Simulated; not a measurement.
# Sn2TmRu2, PBE: a self-consistent calculation at fixed positions

Program: an electronic-structure code (development build), plane waves with its own PAW datasets. The cell is a known structure type with other elements put in, then strained and with its atoms displaced. It was generated, and needn't be a real material.

## Input

Lengths are in Å, energies in eV and positions fractional. Keys for the starting density, mixing and convergence are left out.

```yaml
crystal:
  lattice:
    - [-0.047359, 4.538594, -0.012103]
    - [4.623268, -0.047359, -0.018891]
    - [2.309977, 2.259727, -5.280196]
  atoms:
    - { symbol: Sn, position: [0.413697, 0.390789, 0.269689] }
    - { symbol: Sn, position: [0.619624, 0.622322, 0.717823] }
    - { symbol: Tm, position: [0.996247, 0.039713, 0.966915] }
    - { symbol: Ru, position: [0.740223, 0.22881, 0.480915] }
    - { symbol: Ru, position: [0.276133, 0.782105, 0.48461] }
kpoints:
  mp_grid: { grid: [4, 4, 4], shift: [0.5, 0.5, 0.5] }
magnetization:
  spin_polarized: true
scf:
  occupations: { method: fermi_dirac }
hamiltonian:
  pseudopotentials: { kind: paw }
  xc: pbe
basis:
  ecutwfc: 420
```

## Result

- Free energy: -36717.3402 eV per cell, -7343.4680 eV per atom (its zero depends on the PAW datasets)
- Energy extrapolated to zero smearing: -36717.1917 eV per cell
- Valence electrons: 83
- k-points at the start of the run: 32
- Spin: collinear
- Total spin moment of the cell: about 1.4 μB

Electrons near each atom are the smooth valence density's integral over a sphere (radii in Å: Sn 1.40, Tm 1.40, Ru 1.40). The spheres may overlap, only waves up to 11 Å⁻¹ are summed, and the values aren't ionic charges. The spin moments are the program's own, from other spheres that don't overlap.

| Atom | Electrons | Spin moment, μB |
|---|---|---|
| Sn 1 | 12.74 | 0.00 |
| Sn 2 | 12.59 | 0.00 |
| Tm 3 | 20.69 | 1.35 |
| Ru 4 | 15.32 | 0.01 |
| Ru 5 | 15.23 | 0.01 |

Long-wave Fourier components of the smooth valence density, as its integral over the cell times exp(-iG·r), in electrons:

| h k l | d, Å | Re | Im |
|---|---|---|---|
| 0 0 1 | 5.264 | -11.3 | 1.01 |
| 0 1 1 | 4.246 | 2.94 | -1.08 |
| 0 1 0 | 4.220 | 6.51 | -4.07 |
| 1 0 1 | 4.176 | 11.4 | 5.01 |
| 1 0 0 | 4.159 | -0.75 | 2.30 |
| 1 -1 0 | 3.272 | 12.4 | 3.70 |
| 1 1 1 | 3.205 | 12.7 | -2.48 |
| 0 1 2 | 2.807 | 32.4 | 3.65 |
| 0 1 -1 | 2.784 | 22.5 | -7.19 |
| 1 0 2 | 2.784 | 25.6 | 5.62 |
| 1 -1 -1 | 2.782 | 31.6 | -1.12 |
| 1 -1 1 | 2.777 | 27.5 | 8.68 |
| 1 0 -1 | 2.769 | 27.4 | -4.62 |
| 1 1 2 | 2.749 | 24.0 | 5.55 |

This state isn't known to be the ground state. An open f shell has many self-consistent states, and a run often ends in a higher one.
